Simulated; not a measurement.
# Sb3, a composed functional: a self-consistent calculation at fixed positions

Program: an electronic-structure code (development build), plane waves with its own PAW datasets. The cell is a crystal's, with a point defect. It was generated, and needn't be a real material.

## Input

Lengths are in Å, energies in eV and positions fractional. Keys for the starting density, mixing and convergence are left out.

```yaml
crystal:
  lattice:
    - [2.107824, -3.90555, -3.0e-05]
    - [4.586153, 2.516468, -3.596114]
    - [2.487882, 1.365181, 3.591749]
  atoms:
    - { symbol: Sb, position: [0.997489, 0.226178, 0.474085] }
    - { symbol: Sb, position: [0.499316, 0.740734, 0.962037] }
    - { symbol: Sb, position: [0.005835, 0.770715, 0.536414] }
kpoints:
  mp_grid: { grid: [4, 3, 4], shift: [0.0, 0.5, 0.0] }
magnetization:
  spin_polarized: false
scf:
  occupations: { method: fermi_dirac }
  lower_state_search: "off"
hamiltonian:
  pseudopotentials: { kind: paw }
  xc: { exchange: r2scan, correlation: pbesol }
basis:
  ecutwfc: 500
```

## Result

- Free energy: -19522.7971 eV per cell, -6507.5990 eV per atom (its zero depends on the PAW datasets)
- Energy extrapolated to zero smearing: -19522.7493 eV per cell
- Valence electrons: 45
- k-points at the start of the run: 26
- Spin: not polarised

Electrons near each atom are the smooth valence density's integral over a sphere (radii in Å: Sb 1.40). The spheres may overlap, only waves up to 11 Å⁻¹ are summed, and the values aren't ionic charges.

| Atom | Electrons |
|---|---|
| Sb 1 | 12.81 |
| Sb 2 | 12.89 |
| Sb 3 | 12.98 |

Long-wave Fourier components of the smooth valence density, as its integral over the cell times exp(-iG·r), in electrons:

| h k l | d, Å | Re | Im |
|---|---|---|---|
| 0 1 0 | 6.334 | 2.87 | 12.9 |
| 0 0 1 | 4.567 | -11.3 | 3.48 |
| 1 0 0 | 4.438 | 11.3 | -0.28 |
| 0 1 1 | 3.827 | -9.97 | 10.1 |
| 1 -1 0 | 3.644 | 2.87 | 10.0 |
| 1 1 0 | 3.625 | 4.00 | -10.0 |
| 0 1 -1 | 3.593 | 2.94 | 9.86 |
| 1 0 -1 | 3.189 | -27.2 | 1.72 |
| 1 0 1 | 3.177 | -26.9 | -1.41 |
| 0 2 0 | 3.167 | -26.8 | -1.39 |
| 1 -1 -1 | 2.908 | -2.79 | 8.19 |
| 1 1 1 | 2.889 | -3.54 | -7.98 |
| 1 1 -1 | 2.793 | -1.00 | -8.21 |
| 1 -1 1 | 2.793 | -0.20 | 8.14 |

This state isn't known to be the ground state.
